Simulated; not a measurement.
# Mo4Se3Te5B, r2SCAN: a self-consistent calculation at fixed positions

Program: an electronic-structure code (development build), plane waves with its own PAW datasets. The cell is a crystal's, with a point defect. It was generated, and needn't be a real material.

## Input

Lengths are in Å, energies in eV and positions fractional. Keys for the starting density, mixing and convergence are left out.

```yaml
crystal:
  lattice:
    - [-0.003953, 5.320586, 5.355842]
    - [5.309557, -0.000553, 5.352442]
    - [5.27173, 5.279359, 0.037274]
  atoms:
    - { symbol: Mo, position: [0.3931, 0.411249, 0.421624] }
    - { symbol: Mo, position: [0.807805, 0.417839, 0.399912] }
    - { symbol: Mo, position: [0.398188, 0.407004, 0.78034] }
    - { symbol: Mo, position: [0.384508, 0.80015, 0.413907] }
    - { symbol: Se, position: [0.646337, 0.639698, 0.629875] }
    - { symbol: Se, position: [0.106344, 0.641356, 0.635163] }
    - { symbol: Se, position: [0.586742, 0.662451, 0.108579] }
    - { symbol: Te, position: [0.62196, 0.087406, 0.6701] }
    - { symbol: Te, position: [0.092801, 0.148691, 0.173245] }
    - { symbol: Te, position: [0.579974, 0.121799, 0.172422] }
    - { symbol: Te, position: [0.148903, 0.151854, 0.615052] }
    - { symbol: Te, position: [0.141593, 0.596357, 0.099584] }
    - { symbol: B, position: [0.032946, 0.992393, 0.979346] }
kpoints:
  mp_grid: { grid: [3, 3, 3], shift: [0.0, 0.0, 0.5] }
magnetization:
  spin_polarized: false
scf:
  occupations: { method: cold, width: 0.1563 }
  lower_state_search: "off"
hamiltonian:
  pseudopotentials: { kind: paw }
  xc: r2scan
basis:
  ecutwfc: 500
```

## Result

- Free energy: -71437.3171 eV per cell, -5495.1782 eV per atom (its zero depends on the PAW datasets)
- Energy extrapolated to zero smearing: -71437.3130 eV per cell
- Valence electrons: 187
- k-points at the start of the run: 14
- Spin: not polarised

Electrons near each atom are the smooth valence density's integral over a sphere (radii in Å: Mo 1.40, Se 1.40, Te 1.40, B 1.15). The spheres may overlap, only waves up to 11 Å⁻¹ are summed, and the values aren't ionic charges.

| Atom | Electrons |
|---|---|
| Mo 1 | 12.87 |
| Mo 2 | 12.65 |
| Mo 3 | 12.92 |
| Mo 4 | 12.80 |
| Se 5 | 15.13 |
| Se 6 | 15.45 |
| Se 7 | 15.19 |
| Te 8 | 14.36 |
| Te 9 | 14.16 |
| Te 10 | 14.10 |
| Te 11 | 14.24 |
| Te 12 | 14.17 |
| B 13 | 2.36 |

Long-wave Fourier components of the smooth valence density, as its integral over the cell times exp(-iG·r), in electrons:

| h k l | d, Å | Re | Im |
|---|---|---|---|
| 1 0 0 | 6.149 | -24.7 | -14.9 |
| 0 1 0 | 6.144 | -23.7 | -4.02 |
| 1 1 1 | 6.143 | -24.6 | 7.97 |
| 0 0 1 | 6.086 | -26.8 | -5.77 |
| 1 1 0 | 5.335 | 1.32 | -1.37 |
| 1 0 1 | 5.300 | 7.72 | 0.54 |
| 0 1 1 | 5.292 | 5.61 | -0.64 |
| 2 1 1 | 3.775 | 3.36 | 6.60 |
| 1 2 1 | 3.769 | 9.28 | -6.39 |
| 1 -1 0 | 3.760 | 5.53 | 8.94 |
| 0 1 -1 | 3.746 | 9.66 | 4.86 |
| 1 0 -1 | 3.745 | 4.15 | 0.94 |
| 1 1 2 | 3.730 | 7.96 | 3.58 |
| 2 2 1 | 3.223 | -0.70 | -2.06 |

This state isn't known to be the ground state.
